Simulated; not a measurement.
# MnC2N2S2, r2SCAN +U with spin-orbit coupling: a self-consistent calculation at fixed positions

Program: an electronic-structure code (development build), plane waves with its own PAW datasets. The cell is a known structure type with other elements put in, at an estimated volume. It was generated, and needn't be a real material.

## Input

Lengths are in Å, energies in eV and positions fractional. Keys for the starting density, mixing and convergence are left out.

```yaml
crystal:
  lattice:
    - [0.0, 3.772023, 0.0]
    - [5.357644, -1.886012, 0.0]
    - [1.61319, 0.0, -6.004563]
  atoms:
    - { symbol: Mn, position: [0.0, 0.0, 0.0], spin: 4.5, spin_axis: [0.25946, 0.0, -0.96575] }
    - { symbol: C, position: [0.75861, 0.51722, 0.778] }
    - { symbol: C, position: [0.24139, 0.48278, 0.222] }
    - { symbol: "N", position: [0.85963, 0.71926, 0.82342] }
    - { symbol: "N", position: [0.14037, 0.28074, 0.17658] }
    - { symbol: S, position: [0.6103, 0.2206, 0.7332] }
    - { symbol: S, position: [0.3897, 0.7794, 0.2668] }
kpoints:
  mp_grid: { grid: [5, 4, 3], shift: [0.5, 0.0, 0.0] }
magnetization:
  noncollinear: true
  spin_orbit: true
scf:
  occupations: { method: fermi_dirac }
hamiltonian:
  pseudopotentials: { kind: paw_fr }
  xc: r2scan
  hubbard:
    projectors: all-electron-ortho-atomic
    sites: [{ species: Mn, l: d, u_eff: 5.65 }]
basis:
  ecutwfc: 500
```

## Result

- Free energy: -6986.2525 eV per cell, -998.0361 eV per atom (its zero depends on the PAW datasets)
- Energy extrapolated to zero smearing: -6986.2525 eV per cell
- Valence electrons: 45
- k-points at the start of the run: 31
- Spin: spinor wavefunctions
- Total spin moment of the cell: about (1.3, 0.0, -4.8) μB

Electrons near each atom are the smooth valence density's integral over a sphere (radii in Å: Mn 1.40, C 1.06, N 1.02, S 1.32). The spheres may overlap, only waves up to 11 Å⁻¹ are summed, and the values aren't ionic charges. The spin moments are the program's own, under a smooth weight round each atom that overlaps its neighbours', so an atom can show some of a neighbour's spin and they needn't add up to the total.

| Atom | Electrons | Spin moment (x, y, z), μB |
|---|---|---|
| Mn 1 | 14.10 | 1.12, 0.00, -4.15 |
| C 2 | 4.70 | 0.01, 0.00, -0.04 |
| C 3 | 4.70 | 0.01, 0.00, -0.04 |
| N 4 | 5.33 | 0.04, 0.00, -0.14 |
| N 5 | 5.33 | 0.04, 0.00, -0.14 |
| S 6 | 5.66 | 0.02, 0.00, -0.06 |
| S 7 | 5.66 | 0.02, 0.00, -0.06 |

Eigenvalues of the Hubbard occupation matrices (spin and orbital together):

- Mn 1 3d: 0.01 0.01 0.02 0.08 0.10 0.98 0.99 0.99 0.99 1.00

Long-wave Fourier components of the smooth valence density, as its integral over the cell times exp(-iG·r), in electrons:

| h k l | d, Å | Re | Im |
|---|---|---|---|
| 0 0 1 | 6.005 | 17.5 | 0.00 |
| 0 1 0 | 5.174 | 6.44 | 0.00 |
| 0 1 1 | 4.546 | 10.4 | 0.00 |
| 1 0 0 | 3.544 | 11.3 | 0.00 |
| 1 -1 0 | 3.544 | 11.3 | 0.00 |
| 0 1 -1 | 3.497 | 10.3 | 0.00 |
| 1 -1 -1 | 3.178 | 0.03 | 0.00 |
| 1 0 1 | 3.178 | 0.03 | 0.00 |
| 0 0 2 | 3.002 | -2.82 | 0.00 |
| 0 1 2 | 2.950 | 7.69 | 0.00 |
| 1 0 -1 | 2.940 | 24.4 | 0.00 |
| 1 -1 1 | 2.940 | 24.4 | 0.00 |
| 0 2 1 | 2.638 | 12.6 | 0.00 |
| 0 2 0 | 2.587 | 3.54 | 0.00 |

This state isn't known to be the ground state.
